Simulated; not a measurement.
# Al4O6, a composed functional: a self-consistent calculation at fixed positions

Program: an electronic-structure code (development build), plane waves with its own PAW datasets. The cell matches entry 4002418 of the Crystallography Open Database, at 0.984 times its volume per atom.

## Input

Lengths are in Å, energies in eV and positions fractional. Keys for the starting density, mixing and convergence are left out.

```yaml
crystal:
  lattice:
    - [3.38317296, 0.0, 0.0]
    - [0.0, 2.77495985, 0.0]
    - [0.0, 0.0, 7.03931561]
  atoms:
    - { symbol: Al, position: [0.2091, 0.4855, 0.0652] }
    - { symbol: O, position: [0.2007, 0.4656, 0.5901] }
    - { symbol: Al, position: [0.2802, 0.0307, 0.7138] }
    - { symbol: O, position: [0.2756, 0.6089, 0.93] }
    - { symbol: O, position: [0.7791, 0.4825, 0.3987] }
    - { symbol: Al, position: [0.4485, 0.9782, 0.462] }
    - { symbol: O, position: [0.2418, 0.9879, 0.2493] }
    - { symbol: O, position: [0.7867, 0.5598, 0.0785] }
    - { symbol: Al, position: [0.5934, 0.4773, 0.8726] }
    - { symbol: O, position: [0.8282, 0.9922, 0.7515] }
kpoints:
  mp_grid: { grid: [5, 6, 3], shift: [0.5, 0.0, 0.0] }
magnetization:
  spin_polarized: false
scf:
  occupations: { method: methfessel_paxton, width: 0.1363 }
  lower_state_search: "off"
hamiltonian:
  pseudopotentials: { kind: paw }
  xc:
    exchange: { pbe: { weight: 1.0, kappa: 0.778, mu: 0.2146 } }
    correlation: pbe
basis:
  ecutwfc: 420
```

## Result

- Free energy: -5497.9587 eV per cell, -549.7959 eV per atom (its zero depends on the PAW datasets)
- Energy extrapolated to zero smearing: -5497.9584 eV per cell
- Valence electrons: 48
- k-points at the start of the run: 46
- Spin: not polarised

Electrons near each atom are the smooth valence density's integral over a sphere (radii in Å: Al 1.40, O 0.95). The spheres may overlap, only waves up to 11 Å⁻¹ are summed, and the values aren't ionic charges.

| Atom | Electrons |
|---|---|
| Al 1 | 10.27 |
| O 2 | 6.13 |
| Al 3 | 7.39 |
| O 4 | 6.69 |
| O 5 | 5.77 |
| Al 6 | 5.16 |
| O 7 | 5.91 |
| O 8 | 6.21 |
| Al 9 | 9.20 |
| O 10 | 6.15 |

Long-wave Fourier components of the smooth valence density, as its integral over the cell times exp(-iG·r), in electrons:

| h k l | d, Å | Re | Im |
|---|---|---|---|
| 0 0 1 | 7.039 | 1.85 | 1.40 |
| 0 0 2 | 3.520 | 0.12 | 0.37 |
| 1 0 0 | 3.383 | 3.69 | -1.71 |
| 1 0 1 | 3.049 | -0.56 | 0.71 |
| 1 0 -1 | 3.049 | -1.83 | -1.09 |
| 0 1 0 | 2.775 | -7.56 | 3.41 |
| 0 1 1 | 2.582 | -0.50 | 5.54 |
| 0 1 -1 | 2.582 | -0.49 | 4.23 |
| 1 0 2 | 2.439 | -2.30 | -2.06 |
| 1 0 -2 | 2.439 | -0.41 | 1.81 |
| 0 0 3 | 2.346 | 3.01 | 0.13 |
| 0 1 2 | 2.179 | -14.3 | 1.81 |
| 0 1 -2 | 2.179 | -12.0 | 1.09 |
| 1 1 0 | 2.146 | 0.78 | -1.01 |

This state isn't known to be the ground state.
